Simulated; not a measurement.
# Pr2V2Ge2, r2SCAN +U: a self-consistent calculation at fixed positions

Program: an electronic-structure code (development build), plane waves with its own PAW datasets. The cell is a known structure type with other elements put in, then strained and with its atoms displaced. It was generated, and needn't be a real material.

## Input

Lengths are in Å, energies in eV and positions fractional. Keys for the starting density, mixing and convergence are left out.

```yaml
crystal:
  lattice:
    - [-0.003665, 3.981146, 0.002235]
    - [4.147273, -0.003665, -0.08993]
    - [2.226581, 1.984894, -7.495893]
  atoms:
    - { symbol: Pr, position: [0.601391, 0.575664, 0.845888] }
    - { symbol: Pr, position: [0.316658, 0.858887, 0.326744] }
    - { symbol: V, position: [0.182209, 0.173438, 0.674082] }
    - { symbol: V, position: [0.901911, 0.428481, 0.148482] }
    - { symbol: Ge, position: [0.001145, 0.01709, 0.988092] }
    - { symbol: Ge, position: [0.749043, 0.239174, 0.496474] }
kpoints:
  mp_grid: { grid: [5, 5, 3], shift: [0.0, 0.0, 0.5] }
magnetization:
  spin_polarized: false
scf:
  occupations: { method: cold, width: 0.022 }
hamiltonian:
  pseudopotentials: { kind: paw }
  xc: r2scan
  hubbard:
    projectors: all-electron-ortho-atomic
    sites:
      - { species: Pr, l: f, u_eff: 3.63 }
      - { species: V, l: d, u_eff: 4.45 }
basis:
  ecutwfc: 500
```

## Result

- Free energy: -28324.6661 eV per cell, -4720.7777 eV per atom (its zero depends on the PAW datasets)
- Energy extrapolated to zero smearing: -28324.6662 eV per cell
- Valence electrons: 80
- k-points at the start of the run: 38
- Spin: not polarised

Electrons near each atom are the smooth valence density's integral over a sphere (radii in Å: Pr 1.40, V 1.40, Ge 1.40). The spheres may overlap, only waves up to 11 Å⁻¹ are summed, and the values aren't ionic charges.

| Atom | Electrons |
|---|---|
| Pr 1 | 10.52 |
| Pr 2 | 10.46 |
| V 3 | 12.29 |
| V 4 | 12.28 |
| Ge 5 | 13.54 |
| Ge 6 | 13.39 |

Eigenvalues of the Hubbard occupation matrices (for one spin):

- Pr 1 4f: 0.01 0.01 0.01 0.01 0.01 0.01 0.97
- Pr 2 4f: 0.01 0.01 0.01 0.01 0.01 0.01 0.98
- V 3 3d: 0.07 0.09 0.16 0.74 0.82
- V 4 3d: 0.09 0.12 0.14 0.71 0.83

Long-wave Fourier components of the smooth valence density, as its integral over the cell times exp(-iG·r), in electrons:

| h k l | d, Å | Re | Im |
|---|---|---|---|
| 0 0 1 | 7.447 | 2.78 | 1.02 |
| 0 1 1 | 4.037 | 3.28 | 12.7 |
| 0 1 0 | 3.950 | 5.54 | -15.9 |
| 1 0 0 | 3.847 | 13.8 | 5.41 |
| 1 0 1 | 3.845 | 14.8 | -2.29 |
| 0 0 2 | 3.724 | 6.71 | -2.10 |
| 0 1 2 | 3.250 | -5.58 | -5.44 |
| 0 1 -1 | 3.117 | -7.29 | 6.65 |
| 1 0 -1 | 3.107 | 7.47 | 4.33 |
| 1 0 2 | 3.104 | 7.79 | 0.47 |
| 1 -1 0 | 2.874 | 0.20 | -2.37 |
| 1 1 1 | 2.869 | -0.04 | -4.58 |
| 1 -1 -1 | 2.708 | 16.1 | -21.8 |
| 1 1 2 | 2.703 | 16.1 | 21.8 |

This state isn't known to be the ground state.
